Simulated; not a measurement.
# Se8Nd4Au4, r2SCAN: a self-consistent calculation at fixed positions

Program: an electronic-structure code (development build), plane waves with its own PAW datasets. The cell is a known structure type with other elements put in, at an estimated volume. It was generated, and needn't be a real material.

## Input

Lengths are in Å, energies in eV and positions fractional. Keys for the starting density, mixing and convergence are left out.

```yaml
crystal:
  lattice:
    - [6.939971, 0.0, 0.0]
    - [0.0, 7.694749, 0.0]
    - [-0.936192, 0.0, 7.298023]
  atoms:
    - { symbol: Se, position: [0.5803, 0.27443, 0.99971] }
    - { symbol: Se, position: [0.4197, 0.77443, 0.50029] }
    - { symbol: Se, position: [0.4197, 0.72557, 0.00029] }
    - { symbol: Se, position: [0.5803, 0.22557, 0.49971] }
    - { symbol: Se, position: [0.0974, 0.38968, 0.28011] }
    - { symbol: Se, position: [0.9026, 0.88968, 0.21989] }
    - { symbol: Se, position: [0.9026, 0.61032, 0.71989] }
    - { symbol: Se, position: [0.0974, 0.11032, 0.78011] }
    - { symbol: Nd, position: [0.30675, 0.04791, 0.19867] }
    - { symbol: Nd, position: [0.69325, 0.54791, 0.30133] }
    - { symbol: Nd, position: [0.69325, 0.95209, 0.80133] }
    - { symbol: Nd, position: [0.30675, 0.45209, 0.69867] }
    - { symbol: Au, position: [0.074, 0.6609, 0.0508] }
    - { symbol: Au, position: [0.926, 0.1609, 0.4492] }
    - { symbol: Au, position: [0.926, 0.3391, 0.9492] }
    - { symbol: Au, position: [0.074, 0.8391, 0.5508] }
kpoints:
  mp_grid: { grid: [3, 3, 3], shift: [0.0, 0.0, 0.5] }
magnetization:
  spin_polarized: false
scf:
  occupations: { method: fermi_dirac }
  lower_state_search: standard
hamiltonian:
  pseudopotentials: { kind: paw }
  xc: r2scan
basis:
  ecutwfc: 500
```

## Result

- Free energy: -125868.7597 eV per cell, -7866.7975 eV per atom (its zero depends on the PAW datasets)
- Energy extrapolated to zero smearing: -125868.0088 eV per cell
- Valence electrons: 260
- k-points at the start of the run: 10
- Spin: not polarised

Electrons near each atom are the smooth valence density's integral over a sphere (radii in Å: Se 1.40, Nd 1.40, Au 1.40). The spheres may overlap, only waves up to 11 Å⁻¹ are summed, and the values aren't ionic charges.

| Atom | Electrons |
|---|---|
| Se 1 | 15.18 |
| Se 2 | 15.18 |
| Se 3 | 15.18 |
| Se 4 | 15.18 |
| Se 5 | 15.17 |
| Se 6 | 15.17 |
| Se 7 | 15.17 |
| Se 8 | 15.17 |
| Nd 9 | 11.41 |
| Nd 10 | 11.41 |
| Nd 11 | 11.41 |
| Nd 12 | 11.41 |
| Au 13 | 17.98 |
| Au 14 | 17.98 |
| Au 15 | 17.98 |
| Au 16 | 17.98 |

Long-wave Fourier components of the smooth valence density, as its integral over the cell times exp(-iG·r), in electrons:

| h k l | d, Å | Re | Im |
|---|---|---|---|
| 1 0 0 | 6.884 | 41.6 | 0.00 |
| 0 1 1 | 5.295 | -20.2 | 0.00 |
| 0 1 -1 | 5.295 | -20.2 | 0.00 |
| 1 1 0 | 5.130 | 19.1 | 0.00 |
| 1 -1 0 | 5.130 | -19.1 | 0.00 |
| 1 1 -1 | 4.398 | -13.3 | 0.00 |
| 1 -1 -1 | 4.398 | -13.3 | 0.00 |
| 1 1 1 | 4.021 | -19.8 | 0.00 |
| 1 -1 1 | 4.021 | -19.8 | 0.00 |
| 0 2 0 | 3.847 | -35.5 | 0.00 |
| 0 0 2 | 3.649 | 21.4 | 0.00 |
| 2 0 0 | 3.442 | 49.7 | 0.00 |
| 1 0 -2 | 3.409 | -10.8 | 0.00 |
| 0 2 1 | 3.403 | 14.6 | 0.00 |

This state isn't known to be the ground state.
